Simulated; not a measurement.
# Hg2Ce2Cs2Se6, r2SCAN: a self-consistent calculation at fixed positions

Program: an electronic-structure code (development build), plane waves with its own PAW datasets. The cell is a slab in vacuum. It was generated, and needn't be a real material.

## Input

Lengths are in Å, energies in eV and positions fractional. Keys for the starting density, mixing and convergence are left out.

```yaml
crystal:
  lattice:
    - [11.62004, 0.0, 0.0]
    - [0.077324, -8.186934, 0.0]
    - [0.0, 0.0, 20.73238115]
  atoms:
    - { symbol: Hg, position: [0.742285, 0.175338, 0.59001333] }
    - { symbol: Hg, position: [0.253212, 0.887434, 0.40998667] }
    - { symbol: Ce, position: [0.018685, 0.060141, 0.49231957] }
    - { symbol: Ce, position: [0.501906, 0.034042, 0.50405759] }
    - { symbol: Cs, position: [0.745937, 0.529664, 0.44310063] }
    - { symbol: Cs, position: [0.24436, 0.57931, 0.54547361] }
    - { symbol: Se, position: [0.94185, 0.352479, 0.5708847] }
    - { symbol: Se, position: [0.419269, 0.739796, 0.42010821] }
    - { symbol: Se, position: [0.044626, 0.788187, 0.41842158] }
    - { symbol: Se, position: [0.524737, 0.360281, 0.57328613] }
    - { symbol: Se, position: [0.776706, 0.945386, 0.50357914] }
    - { symbol: Se, position: [0.259941, 0.163883, 0.47287524] }
kpoints:
  mp_grid: { grid: [2, 3, 1], shift: [0.0, 0.0, 0.0] }
magnetization:
  spin_polarized: false
scf:
  occupations: { method: fermi_dirac }
  lower_state_search: "off"
hamiltonian:
  pseudopotentials: { kind: paw }
  xc: r2scan
efield:
  axis: 3
  dipole_correction: true
basis:
  ecutwfc: 500
```

## Result

- Free energy: -85084.9979 eV per cell, -7090.4165 eV per atom (its zero depends on the PAW datasets)
- Energy extrapolated to zero smearing: -85084.7296 eV per cell
- Valence electrons: 178
- k-points at the start of the run: 4
- Spin: not polarised

Electrons near each atom are the smooth valence density's integral over a sphere (radii in Å: Hg 1.40, Ce 1.40, Cs 1.40, Se 1.40). The spheres may overlap, only waves up to 11 Å⁻¹ are summed, and the values aren't ionic charges.

| Atom | Electrons |
|---|---|
| Hg 1 | 18.50 |
| Hg 2 | 18.81 |
| Ce 3 | 9.26 |
| Ce 4 | 9.18 |
| Cs 5 | 6.67 |
| Cs 6 | 6.68 |
| Se 7 | 14.91 |
| Se 8 | 15.19 |
| Se 9 | 15.07 |
| Se 10 | 14.86 |
| Se 11 | 15.01 |
| Se 12 | 15.06 |

Long-wave Fourier components of the smooth valence density, as its integral over the cell times exp(-iG·r), in electrons:

| h k l | d, Å | Re | Im |
|---|---|---|---|
| 0 0 1 | 20.732 | -161 | -4.70 |
| 1 0 0 | 11.620 | 0.86 | -5.24 |
| 0 0 2 | 10.366 | 116 | 7.78 |
| 1 0 1 | 10.136 | -28.9 | 2.40 |
| 1 0 -1 | 10.136 | 26.9 | 6.47 |
| 0 1 0 | 8.187 | 33.6 | -7.37 |
| 1 0 2 | 7.735 | 48.0 | 1.12 |
| 1 0 -2 | 7.735 | -45.2 | -5.64 |
| 0 1 1 | 7.615 | 5.56 | -5.22 |
| 0 1 -1 | 7.615 | -69.3 | 21.2 |
| 0 0 3 | 6.911 | -58.0 | -8.39 |
| 1 1 0 | 6.723 | 34.7 | -4.13 |
| 1 -1 0 | 6.663 | -22.7 | -8.05 |
| 0 1 2 | 6.425 | -34.8 | 13.4 |

This state isn't known to be the ground state.
